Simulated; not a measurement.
# SrMo4, PBEsol: a self-consistent calculation at fixed positions

Program: an electronic-structure code (development build), plane waves with its own PAW datasets. The cell is a known structure type with other elements put in, then strained and with its atoms displaced. It was generated, and needn't be a real material.

## Input

Lengths are in Å, energies in eV and positions fractional. Keys for the starting density, mixing and convergence are left out.

```yaml
crystal:
  lattice:
    - [0.138604, 4.462174, -0.049768]
    - [4.277089, 0.138604, 0.064122]
    - [2.130222, 2.360637, -5.307235]
  atoms:
    - { symbol: Sr, position: [0.969115, 0.978627, 0.033283] }
    - { symbol: Mo, position: [0.376046, 0.402702, 0.226279] }
    - { symbol: Mo, position: [0.611818, 0.601107, 0.779465] }
    - { symbol: Mo, position: [0.739927, 0.249186, 0.494442] }
    - { symbol: Mo, position: [0.235719, 0.764677, 0.507645] }
kpoints:
  mp_grid: { grid: [5, 5, 4], shift: [0.5, 0.0, 0.5] }
magnetization:
  spin_polarized: false
scf:
  occupations: { method: fermi_dirac, width: 0.0481 }
  lower_state_search: "off"
hamiltonian:
  pseudopotentials: { kind: paw }
  xc: pbesol
basis:
  ecutwfc: 420
```

## Result

- Free energy: -23078.1419 eV per cell, -4615.6284 eV per atom (its zero depends on the PAW datasets)
- Energy extrapolated to zero smearing: -23078.1204 eV per cell
- Valence electrons: 66
- k-points at the start of the run: 50
- Spin: not polarised

Electrons near each atom are the smooth valence density's integral over a sphere (radii in Å: Sr 1.40, Mo 1.40). The spheres may overlap, only waves up to 11 Å⁻¹ are summed, and the values aren't ionic charges.

| Atom | Electrons |
|---|---|
| Sr 1 | 8.20 |
| Mo 2 | 13.05 |
| Mo 3 | 13.00 |
| Mo 4 | 12.73 |
| Mo 5 | 12.72 |

Long-wave Fourier components of the smooth valence density, as its integral over the cell times exp(-iG·r), in electrons:

| h k l | d, Å | Re | Im |
|---|---|---|---|
| 0 0 1 | 5.311 | -11.7 | -1.48 |
| 1 0 1 | 4.143 | -8.93 | -0.37 |
| 1 0 0 | 4.073 | -8.25 | 0.67 |
| 0 1 0 | 4.004 | -8.89 | 0.97 |
| 0 1 1 | 3.920 | -9.45 | 0.05 |
| 1 1 1 | 3.186 | 4.99 | 0.28 |
| 1 -1 0 | 2.988 | 4.70 | -0.80 |
| 1 0 2 | 2.805 | 10.1 | -0.99 |
| 0 1 -1 | 2.768 | 10.2 | 1.44 |
| 1 0 -1 | 2.740 | 10.8 | 1.97 |
| 1 1 0 | 2.739 | 20.6 | 1.85 |
| 1 1 2 | 2.725 | 19.5 | -0.11 |
| 0 1 2 | 2.685 | 13.5 | -1.59 |
| 0 0 2 | 2.656 | 4.11 | -1.30 |

This state isn't known to be the ground state.
